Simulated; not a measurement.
# Y4Cl4Ge4O16, a composed functional: a self-consistent calculation at fixed positions

Program: an electronic-structure code (development build), plane waves with its own PAW datasets. The cell is a slab in vacuum. It was generated, and needn't be a real material.

## Input

Lengths are in Å, energies in eV and positions fractional. Keys for the starting density, mixing and convergence are left out.

```yaml
crystal:
  lattice:
    - [7.030748, 0.0, 0.0]
    - [1.709779, 6.19729, 0.0]
    - [0.0, 0.0, 19.691207]
  atoms:
    - { symbol: "Y", position: [0.059202, 0.479383, 0.278836] }
    - { symbol: "Y", position: [0.258241, 0.754053, 0.575982] }
    - { symbol: "Y", position: [0.206814, 0.923164, 0.149253] }
    - { symbol: "Y", position: [0.407217, 0.179546, 0.44765] }
    - { symbol: Cl, position: [0.368661, 0.224089, 0.220478] }
    - { symbol: Cl, position: [0.598413, 0.480333, 0.505031] }
    - { symbol: Cl, position: [0.916827, 0.186466, 0.213108] }
    - { symbol: Cl, position: [0.091369, 0.464318, 0.507129] }
    - { symbol: Ge, position: [0.28413, 0.392734, 0.026985] }
    - { symbol: Ge, position: [0.470583, 0.668255, 0.321962] }
    - { symbol: Ge, position: [0.799199, 0.75309, 0.111278] }
    - { symbol: Ge, position: [0.001558, 0.01166, 0.398511] }
    - { symbol: O, position: [0.536063, 0.3026, 0.012193] }
    - { symbol: O, position: [0.737077, 0.590428, 0.301476] }
    - { symbol: O, position: [0.55425, 0.830302, 0.130614] }
    - { symbol: O, position: [0.740751, 0.092361, 0.421106] }
    - { symbol: O, position: [0.841726, 0.510427, 0.056903] }
    - { symbol: O, position: [0.030941, 0.804933, 0.351819] }
    - { symbol: O, position: [0.273655, 0.605682, 0.082773] }
    - { symbol: O, position: [0.449825, 0.905105, 0.374677] }
    - { symbol: O, position: [0.970317, 0.682381, 0.175468] }
    - { symbol: O, position: [0.146228, 0.957868, 0.470361] }
    - { symbol: O, position: [0.190516, 0.165938, 0.066692] }
    - { symbol: O, position: [0.399476, 0.443842, 0.359039] }
    - { symbol: O, position: [0.325109, 0.731014, 0.249215] }
    - { symbol: O, position: [0.508469, 0.014763, 0.542525] }
    - { symbol: O, position: [0.90291, 0.938161, 0.068266] }
    - { symbol: O, position: [0.09001, 0.230378, 0.366916] }
kpoints:
  mp_grid: { grid: [3, 3, 1], shift: [0.5, 0.0, 0.0] }
magnetization:
  spin_polarized: false
scf:
  occupations: { method: fermi_dirac }
  lower_state_search: "off"
hamiltonian:
  pseudopotentials: { kind: paw }
  xc:
    exchange: { pbe: { weight: 1.0, kappa: 0.975, mu: 0.1526 } }
    correlation: pbe
basis:
  ecutwfc: 420
```

## Result

- Free energy: -45539.1762 eV per cell, -1626.3992 eV per atom (its zero depends on the PAW datasets)
- Energy extrapolated to zero smearing: -45538.5605 eV per cell
- Valence electrons: 224
- k-points at the start of the run: 5
- Spin: not polarised

Electrons near each atom are the smooth valence density's integral over a sphere (radii in Å: Y 1.40, Cl 1.28, Ge 1.40, O 0.95). The spheres may overlap, only waves up to 11 Å⁻¹ are summed, and the values aren't ionic charges.

| Atom | Electrons |
|---|---|
| Y 1 | 8.75 |
| Y 2 | 8.55 |
| Y 3 | 8.77 |
| Y 4 | 8.86 |
| Cl 5 | 6.15 |
| Cl 6 | 6.10 |
| Cl 7 | 6.20 |
| Cl 8 | 6.17 |
| Ge 9 | 13.94 |
| Ge 10 | 14.44 |
| Ge 11 | 14.99 |
| Ge 12 | 15.44 |
| O 13 | 5.44 |
| O 14 | 5.53 |
| O 15 | 5.61 |
| O 16 | 5.51 |
| O 17 | 5.36 |
| O 18 | 5.75 |
| O 19 | 5.56 |
| O 20 | 5.55 |
| O 21 | 5.66 |
| O 22 | 5.66 |
| O 23 | 5.48 |
| O 24 | 5.56 |
| O 25 | 5.63 |
| O 26 | 5.40 |
| O 27 | 5.48 |
| O 28 | 5.61 |

Long-wave Fourier components of the smooth valence density, as its integral over the cell times exp(-iG·r), in electrons:

| h k l | d, Å | Re | Im |
|---|---|---|---|
| 0 0 1 | 19.691 | -19.0 | -115 |
| 0 0 2 | 9.846 | 30.2 | -6.92 |
| 1 0 0 | 6.777 | 3.65 | -35.2 |
| 0 0 3 | 6.564 | 7.35 | -41.8 |
| 1 0 1 | 6.409 | -2.54 | -1.13 |
| 1 0 -1 | 6.409 | 17.9 | 20.9 |
| 0 1 0 | 6.197 | 0.53 | 17.6 |
| 0 1 1 | 5.911 | -2.00 | 2.05 |
| 0 1 -1 | 5.911 | -36.8 | 1.34 |
| 1 0 2 | 5.583 | -6.44 | -13.9 |
| 1 0 -2 | 5.583 | -8.58 | -3.12 |
| 1 1 0 | 5.334 | 1.21 | 3.56 |
| 0 1 2 | 5.245 | 28.6 | -17.8 |
| 0 1 -2 | 5.245 | -12.4 | -26.9 |

This state isn't known to be the ground state.
